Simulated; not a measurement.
# Zr6Tl6, r2SCAN: a self-consistent calculation at fixed positions

Program: an electronic-structure code (development build), plane waves with its own PAW datasets. The cell is a known structure type with other elements put in, then strained and with its atoms displaced. It was generated, and needn't be a real material.

## Input

Lengths are in Å, energies in eV and positions fractional. Keys for the starting density, mixing and convergence are left out.

```yaml
crystal:
  lattice:
    - [3.680034, 0.058442, -0.000416]
    - [1.758443, -5.235945, 0.013248]
    - [0.001544, 0.035795, -13.826448]
  atoms:
    - { symbol: Zr, position: [0.103689, 0.846592, 0.895369] }
    - { symbol: Zr, position: [0.95323, 0.141464, 0.389723] }
    - { symbol: Zr, position: [0.91274, 0.130922, 0.112974] }
    - { symbol: Zr, position: [0.070489, 0.87594, 0.610837] }
    - { symbol: Zr, position: [0.392772, 0.228861, 0.74998] }
    - { symbol: Zr, position: [0.600131, 0.761462, 0.259733] }
    - { symbol: Tl, position: [0.67682, 0.638876, 0.740141] }
    - { symbol: Tl, position: [0.349664, 0.346167, 0.243615] }
    - { symbol: Tl, position: [0.665395, 0.738309, 0.450096] }
    - { symbol: Tl, position: [0.375907, 0.261981, 0.940121] }
    - { symbol: Tl, position: [0.372554, 0.266733, 0.542995] }
    - { symbol: Tl, position: [0.63473, 0.689733, 0.053545] }
kpoints:
  mp_grid: { grid: [5, 4, 2], shift: [0.0, 0.0, 0.0] }
magnetization:
  spin_polarized: false
scf:
  occupations: { method: fermi_dirac, width: 0.0251 }
  lower_state_search: "off"
hamiltonian:
  pseudopotentials: { kind: paw }
  xc: r2scan
basis:
  ecutwfc: 500
```

## Result

- Free energy: -93917.4754 eV per cell, -7826.4563 eV per atom (its zero depends on the PAW datasets)
- Energy extrapolated to zero smearing: -93917.4625 eV per cell
- Valence electrons: 150
- k-points at the start of the run: 22
- Spin: not polarised

Electrons near each atom are the smooth valence density's integral over a sphere (radii in Å: Zr 1.40, Tl 1.40). The spheres may overlap, only waves up to 11 Å⁻¹ are summed, and the values aren't ionic charges.

| Atom | Electrons |
|---|---|
| Zr 1 | 9.98 |
| Zr 2 | 10.06 |
| Zr 3 | 10.00 |
| Zr 4 | 10.06 |
| Zr 5 | 10.09 |
| Zr 6 | 10.09 |
| Tl 7 | 11.66 |
| Tl 8 | 11.72 |
| Tl 9 | 11.64 |
| Tl 10 | 11.61 |
| Tl 11 | 11.61 |
| Tl 12 | 11.54 |

Long-wave Fourier components of the smooth valence density, as its integral over the cell times exp(-iG·r), in electrons:

| h k l | d, Å | Re | Im |
|---|---|---|---|
| 0 0 1 | 13.826 | -1.35 | -0.48 |
| 0 0 2 | 6.913 | 0.80 | 0.21 |
| 0 1 0 | 5.263 | 6.87 | -1.09 |
| 0 1 -1 | 4.927 | -0.11 | -0.73 |
| 0 1 1 | 4.910 | -5.79 | -0.07 |
| 0 0 3 | 4.609 | -0.35 | 0.27 |
| 0 1 -2 | 4.198 | 8.55 | -0.58 |
| 0 1 2 | 4.177 | 9.10 | 2.12 |
| 1 0 0 | 3.507 | -15.8 | 0.44 |
| 0 1 -3 | 3.476 | -7.12 | 2.76 |
| 0 1 3 | 3.458 | 5.83 | 6.88 |
| 0 0 4 | 3.457 | 12.4 | 3.71 |
| 1 1 0 | 3.439 | -10.3 | -1.10 |
| 1 0 1 | 3.401 | 8.45 | -1.38 |

This state isn't known to be the ground state.
